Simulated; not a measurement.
# Ag2O4Co2, PBEsol with spin-orbit coupling: a self-consistent calculation at fixed positions

Program: an electronic-structure code (development build), plane waves with its own PAW datasets. The cell is a known structure type with other elements put in, then strained and with its atoms displaced. It was generated, and needn't be a real material.

## Input

Lengths are in Å, energies in eV and positions fractional. Keys for the starting density, mixing and convergence are left out.

```yaml
crystal:
  lattice:
    - [2.910131, 0.010138, -0.002426]
    - [-1.446286, 2.51325, 0.013404]
    - [-0.010236, 0.059393, 12.115992]
  atoms:
    - { symbol: Ag, position: [0.326759, 0.647017, 0.247955] }
    - { symbol: Ag, position: [0.650068, 0.339192, 0.749475] }
    - { symbol: O, position: [0.332106, 0.644353, 0.075244] }
    - { symbol: O, position: [0.659646, 0.32477, 0.58073] }
    - { symbol: O, position: [0.314217, 0.63701, 0.41741] }
    - { symbol: O, position: [0.67758, 0.355635, 0.92326] }
    - { symbol: Co, position: [0.995441, 0.009821, 0.00282], spin: 3, spin_axis: [-0.00084, 0.0049, 0.99999] }
    - { symbol: Co, position: [0.010998, 0.988609, 0.495678], spin: 3, spin_axis: [-0.00084, 0.0049, 0.99999] }
kpoints:
  mp_grid: { grid: [7, 7, 2], shift: [0.5, 0.0, 0.0] }
magnetization:
  noncollinear: true
  spin_orbit: true
scf:
  occupations: { method: fermi_dirac }
hamiltonian:
  pseudopotentials: { kind: paw_fr }
  xc: pbesol
basis:
  ecutwfc: 420
```

## Result

- Free energy: -27475.0266 eV per cell, -3434.3783 eV per atom (its zero depends on the PAW datasets)
- Energy extrapolated to zero smearing: -27475.0060 eV per cell
- Valence electrons: 96
- k-points at the start of the run: 98
- Spin: spinor wavefunctions, with every site's spin moment under 0.01 μB

Electrons near each atom are the smooth valence density's integral over a sphere (radii in Å: Ag 1.40, O 0.95, Co 1.39). The spheres may overlap, only waves up to 11 Å⁻¹ are summed, and the values aren't ionic charges.

| Atom | Electrons |
|---|---|
| Ag 1 | 18.19 |
| Ag 2 | 18.17 |
| O 3 | 5.69 |
| O 4 | 5.63 |
| O 5 | 5.66 |
| O 6 | 5.64 |
| Co 7 | 17.92 |
| Co 8 | 17.61 |

Long-wave Fourier components of the smooth valence density, as the integral over the cell of the density times exp(-iG·r), in electrons:

| h k l | d, Å | Re | Im |
|---|---|---|---|
| 0 0 1 | 12.116 | 0.38 | -0.75 |
| 0 0 2 | 6.058 | 9.34 | -0.13 |
| 0 0 3 | 4.038 | 0.67 | -1.86 |
| 0 0 4 | 3.029 | 43.3 | 1.14 |
| 1 0 0 | 2.527 | 4.05 | -1.49 |
| 0 1 0 | 2.518 | 1.33 | -0.93 |
| 1 -1 0 | 2.512 | 7.02 | -0.58 |
| 1 0 1 | 2.476 | -24.5 | -0.74 |
| 1 0 -1 | 2.472 | 24.4 | 3.25 |
| 0 1 1 | 2.470 | 22.8 | -0.25 |
| 1 -1 -1 | 2.463 | -25.4 | 2.87 |
| 0 1 -1 | 2.461 | -23.8 | -1.51 |
| 1 -1 1 | 2.457 | 26.2 | 2.58 |
| 0 0 5 | 2.423 | 1.37 | -2.40 |

This state isn't known to be the ground state.
